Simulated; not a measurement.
# SnYbNi2, PBE with spin-orbit coupling: a self-consistent calculation at fixed positions

Program: an electronic-structure code (development build), plane waves with its own PAW datasets. The cell matches entry 1522917 of the Crystallography Open Database, at 1.032 times its volume per atom.

## Input

Lengths are in Å, energies in eV and positions fractional. Keys for the starting density, mixing and convergence are left out.

```yaml
crystal:
  lattice:
    - [0.0, 3.21062007, 3.21062007]
    - [3.21062007, 0.0, 3.21062007]
    - [3.21062007, 3.21062007, 0.0]
  atoms:
    - { symbol: Sn, position: [0.0, 0.0, 0.0] }
    - { symbol: Yb, position: [0.5, 0.5, 0.5], spin: 1, spin_axis: [-0.4537, -0.886, 0.09573] }
    - { symbol: Ni, position: [0.25, 0.25, 0.25], spin: 2, spin_axis: [-0.4537, -0.886, 0.09573] }
    - { symbol: Ni, position: [0.75, 0.75, 0.75], spin: 2, spin_axis: [-0.4537, -0.886, 0.09573] }
kpoints:
  mp_grid: { grid: [5, 5, 5], shift: [0.0, 0.0, 0.0] }
magnetization:
  noncollinear: true
  spin_orbit: true
scf:
  occupations: { method: gaussian, width: 0.0102 }
hamiltonian:
  pseudopotentials: { kind: paw_fr }
  xc: pbe
basis:
  ecutwfc: 420
```

## Result

- Free energy: -31518.7700 eV per cell, -7879.6925 eV per atom (its zero depends on the PAW datasets)
- Energy extrapolated to zero smearing: -31518.7695 eV per cell
- Valence electrons: 74
- k-points at the start of the run: 63
- Spin: spinor wavefunctions
- Total spin moment of the cell: about (0.0, 0.0, 0.0) μB

Electrons near each atom are the smooth valence density's integral over a sphere (radii in Å: Sn 1.40, Yb 1.40, Ni 1.38). The spheres may overlap, only waves up to 11 Å⁻¹ are summed, and the values aren't ionic charges. The spin moments are the program's own, under a smooth weight round each atom that overlaps its neighbours', so an atom can show some of a neighbour's spin and they needn't add up to the total.

| Atom | Electrons | Spin moment (x, y, z), μB |
|---|---|---|
| Sn 1 | 12.40 | 0.00, 0.00, 0.00 |
| Yb 2 | 22.24 | -0.01, 0.00, -0.01 |
| Ni 3 | 17.60 | 0.00, 0.00, -0.01 |
| Ni 4 | 17.60 | 0.00, 0.00, -0.01 |

Long-wave Fourier components of the smooth valence density, as its integral over the cell times exp(-iG·r), in electrons:

| h k l | d, Å | Re | Im |
|---|---|---|---|
| 0 0 1 | 3.707 | -8.75 | 0.00 |
| 0 1 0 | 3.707 | -8.75 | 0.00 |
| 1 0 0 | 3.707 | -8.75 | 0.00 |
| 1 1 1 | 3.707 | -8.75 | 0.00 |
| 0 1 1 | 3.211 | -2.47 | 0.00 |
| 1 0 1 | 3.211 | -2.47 | 0.00 |
| 1 1 0 | 3.211 | -2.47 | 0.00 |
| 0 1 -1 | 2.270 | 42.6 | 0.00 |
| 1 0 -1 | 2.270 | 42.6 | 0.00 |
| 1 1 2 | 2.270 | 42.6 | 0.00 |
| 1 2 1 | 2.270 | 42.6 | 0.00 |
| 1 -1 0 | 2.270 | 42.6 | 0.00 |
| 2 1 1 | 2.270 | 42.6 | 0.00 |
| 0 1 2 | 1.936 | -6.44 | 0.00 |

This state isn't known to be the ground state.
